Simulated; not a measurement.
# Pb2V2O8, LDA with spin-orbit coupling: a self-consistent calculation at fixed positions

Program: an electronic-structure code (development build), plane waves with its own PAW datasets. The cell is a known structure type with other elements put in, then strained and with its atoms displaced. It was generated, and needn't be a real material.

## Input

Lengths are in Å, energies in eV and positions fractional. Keys for the starting density, mixing and convergence are left out.

```yaml
crystal:
  lattice:
    - [-3.580931, 3.605163, 3.181823]
    - [3.619051, -3.6663, 3.294196]
    - [3.603426, 3.688795, -3.251038]
  atoms:
    - { symbol: Pb, position: [0.886671, 0.125683, 0.756641] }
    - { symbol: Pb, position: [0.123038, 0.87321, 0.229753] }
    - { symbol: V, position: [0.637687, 0.39267, 0.273279] }
    - { symbol: V, position: [0.40134, 0.634233, 0.765185] }
    - { symbol: O, position: [0.618631, 0.169143, 0.432245] }
    - { symbol: O, position: [0.185276, 0.261092, 0.523597] }
    - { symbol: O, position: [0.288007, 0.209292, 0.067521] }
    - { symbol: O, position: [0.194105, 0.636044, 0.941928] }
    - { symbol: O, position: [0.365564, 0.809934, 0.550542] }
    - { symbol: O, position: [0.803789, 0.358973, 0.068508] }
    - { symbol: O, position: [0.750009, 0.785526, 0.941088] }
    - { symbol: O, position: [0.814323, 0.73437, 0.443496] }
kpoints:
  mp_grid: { grid: [4, 4, 4], shift: [0.0, 0.5, 0.5] }
magnetization:
  noncollinear: true
  spin_orbit: true
scf:
  occupations: { method: fermi_dirac }
hamiltonian:
  pseudopotentials: { kind: paw_fr }
  xc: lda
basis:
  ecutwfc: 420
```

## Result

- Free energy: -33439.3065 eV per cell, -2786.6089 eV per atom (its zero depends on the PAW datasets)
- Energy extrapolated to zero smearing: -33439.2543 eV per cell
- Valence electrons: 102
- k-points at the start of the run: 32
- Spin: spinor wavefunctions, with every site's spin moment under 0.01 μB

Electrons near each atom are the smooth valence density's integral over a sphere (radii in Å: Pb 1.40, V 1.40, O 0.95). The spheres may overlap, only waves up to 11 Å⁻¹ are summed, and the values aren't ionic charges.

| Atom | Electrons |
|---|---|
| Pb 1 | 11.90 |
| Pb 2 | 11.97 |
| V 3 | 14.23 |
| V 4 | 13.43 |
| O 5 | 5.55 |
| O 6 | 5.53 |
| O 7 | 5.65 |
| O 8 | 5.58 |
| O 9 | 5.49 |
| O 10 | 5.58 |
| O 11 | 5.68 |
| O 12 | 5.69 |

Long-wave Fourier components of the smooth valence density, as its integral over the cell times exp(-iG·r), in electrons:

| h k l | d, Å | Re | Im |
|---|---|---|---|
| 0 0 1 | 5.148 | 0.67 | -2.13 |
| 1 -1 0 | 5.115 | 1.33 | -1.32 |
| 0 1 -1 | 4.888 | 1.70 | 1.24 |
| 0 1 0 | 4.850 | -1.09 | 1.41 |
| 1 0 0 | 4.797 | -0.82 | 1.22 |
| 1 0 -1 | 4.793 | 1.67 | -0.78 |
| 1 -1 1 | 3.646 | -40.2 | 1.39 |
| 1 -1 -1 | 3.611 | 40.5 | -0.95 |
| 1 1 -1 | 3.237 | 0.81 | -0.10 |
| 1 -2 1 | 2.929 | 13.8 | -2.25 |
| 0 1 -2 | 2.928 | 8.47 | 2.72 |
| 1 -2 0 | 2.911 | 7.06 | 0.09 |
| 0 1 1 | 2.903 | -11.9 | 2.44 |
| 1 0 1 | 2.901 | 10.1 | -1.59 |

This state isn't known to be the ground state.
